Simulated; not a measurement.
# SbPd3, r2SCAN: a self-consistent calculation at fixed positions

Program: an electronic-structure code (development build), plane waves with its own PAW datasets. The cell is a known structure type with other elements put in, at an estimated volume. It was generated, and needn't be a real material.

## Input

Lengths are in Å, energies in eV and positions fractional. Keys for the starting density, mixing and convergence are left out.

```yaml
crystal:
  lattice:
    - [4.4957798, 0.0, 0.0]
    - [0.0, 2.78265653, 0.0]
    - [0.0, 0.0, 4.87128349]
  atoms:
    - { symbol: Sb, position: [0.0, 0.0, 0.0] }
    - { symbol: Pd, position: [0.5, 0.5, 0.17] }
    - { symbol: Pd, position: [0.0, 0.5, 0.5] }
    - { symbol: Pd, position: [0.5, 0.0, 0.65] }
kpoints:
  mp_grid: { grid: [4, 6, 4], shift: [0.5, 0.5, 0.5] }
magnetization:
  spin_polarized: false
scf:
  occupations: { method: fermi_dirac }
  lower_state_search: "off"
hamiltonian:
  pseudopotentials: { kind: paw }
  xc: r2scan
basis:
  ecutwfc: 500
```

## Result

- Free energy: -27457.0228 eV per cell, -6864.2557 eV per atom (its zero depends on the PAW datasets)
- Energy extrapolated to zero smearing: -27456.9912 eV per cell
- Valence electrons: 69
- k-points at the start of the run: 12
- Spin: not polarised

Electrons near each atom are the smooth valence density's integral over a sphere (radii in Å: Sb 1.40, Pd 1.40). The spheres may overlap, only waves up to 11 Å⁻¹ are summed, and the values aren't ionic charges.

| Atom | Electrons |
|---|---|
| Sb 1 | 13.34 |
| Pd 2 | 17.53 |
| Pd 3 | 17.55 |
| Pd 4 | 17.47 |

Long-wave Fourier components of the smooth valence density, as its integral over the cell times exp(-iG·r), in electrons:

| h k l | d, Å | Re | Im |
|---|---|---|---|
| 0 0 1 | 4.871 | -4.90 | -1.00 |
| 1 0 0 | 4.496 | -3.28 | 0.00 |
| 1 0 1 | 3.304 | -1.69 | 0.83 |
| 1 0 -1 | 3.304 | -1.69 | -0.83 |
| 0 1 0 | 2.783 | -2.70 | 0.00 |
| 0 0 2 | 2.436 | 8.77 | -17.2 |
| 0 1 1 | 2.416 | 6.57 | 16.0 |
| 0 1 -1 | 2.416 | 6.57 | -16.0 |
| 1 1 0 | 2.366 | -2.22 | 0.00 |
| 1 -1 0 | 2.366 | -2.22 | 0.00 |
| 2 0 0 | 2.248 | 32.8 | 0.00 |
| 1 0 2 | 2.142 | 21.4 | 14.7 |
| 1 0 -2 | 2.142 | 21.4 | -14.7 |
| 1 1 1 | 2.128 | 23.1 | -13.7 |

This state isn't known to be the ground state.
